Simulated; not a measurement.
# Hg2Cs4Se4, r2SCAN: a self-consistent calculation at fixed positions

Program: an electronic-structure code (development build), plane waves with its own PAW datasets. The cell is a slab in vacuum. It was generated, and needn't be a real material.

## Input

Lengths are in Å, energies in eV and positions fractional. Keys for the starting density, mixing and convergence are left out.

```yaml
crystal:
  lattice:
    - [4.675249, 0.0, 0.0]
    - [0.156431, 8.263869, 0.0]
    - [0.0, 0.0, 26.36471486]
  atoms:
    - { symbol: Hg, position: [0.938684, 0.495531, 0.6775994] }
    - { symbol: Hg, position: [0.978429, 0.999483, 0.48144168] }
    - { symbol: Cs, position: [0.48811, 0.390519, 0.41665879] }
    - { symbol: Cs, position: [0.459513, 0.60664, 0.54657725] }
    - { symbol: Cs, position: [0.498324, 0.890372, 0.35052711] }
    - { symbol: Cs, position: [0.457054, 0.115598, 0.61258706] }
    - { symbol: Se, position: [0.006559, 0.228004, 0.3224006] }
    - { symbol: Se, position: [0.949662, 0.768353, 0.63947303] }
    - { symbol: Se, position: [0.979612, 0.730032, 0.44404248] }
    - { symbol: Se, position: [0.96925, 0.264111, 0.51878233] }
kpoints:
  mp_grid: { grid: [4, 2, 1], shift: [0.5, 0.5, 0.0] }
magnetization:
  spin_polarized: false
scf:
  occupations: { method: fermi_dirac }
  lower_state_search: "off"
hamiltonian:
  pseudopotentials: { kind: paw }
  xc: r2scan
efield:
  axis: 3
  dipole_correction: true
  amplitude: -0.054
basis:
  ecutwfc: 500
```

## Result

- Free energy: -72318.5140 eV per cell, -7231.8514 eV per atom (its zero depends on the PAW datasets)
- Energy extrapolated to zero smearing: -72318.3340 eV per cell
- Valence electrons: 140
- k-points at the start of the run: 4
- Spin: not polarised

Electrons near each atom are the smooth valence density's integral over a sphere (radii in Å: Hg 1.40, Cs 1.40, Se 1.40). The spheres may overlap, only waves up to 11 Å⁻¹ are summed, and the values aren't ionic charges.

| Atom | Electrons |
|---|---|
| Hg 1 | 18.54 |
| Hg 2 | 18.68 |
| Cs 3 | 6.70 |
| Cs 4 | 6.70 |
| Cs 5 | 6.69 |
| Cs 6 | 6.68 |
| Se 7 | 14.75 |
| Se 8 | 14.97 |
| Se 9 | 15.06 |
| Se 10 | 15.09 |

Long-wave Fourier components of the smooth valence density, as its integral over the cell times exp(-iG·r), in electrons:

| h k l | d, Å | Re | Im |
|---|---|---|---|
| 0 0 1 | 26.365 | -104 | 6.61 |
| 0 0 2 | 13.182 | 31.6 | -5.11 |
| 0 0 3 | 8.788 | 13.5 | -5.36 |
| 0 1 0 | 8.264 | 0.24 | -0.87 |
| 0 1 1 | 7.886 | -20.8 | -20.0 |
| 0 1 -1 | 7.886 | 8.45 | 17.2 |
| 0 1 2 | 7.002 | 26.5 | 18.9 |
| 0 1 -2 | 7.002 | 5.92 | -12.8 |
| 0 0 4 | 6.591 | -3.14 | 17.8 |
| 0 1 3 | 6.020 | -6.13 | 7.06 |
| 0 1 -3 | 6.020 | -28.6 | -0.05 |
| 0 0 5 | 5.273 | -32.0 | -23.8 |
| 0 1 4 | 5.153 | -22.4 | -30.6 |
| 0 1 -4 | 5.153 | 38.8 | -0.86 |

This state isn't known to be the ground state.
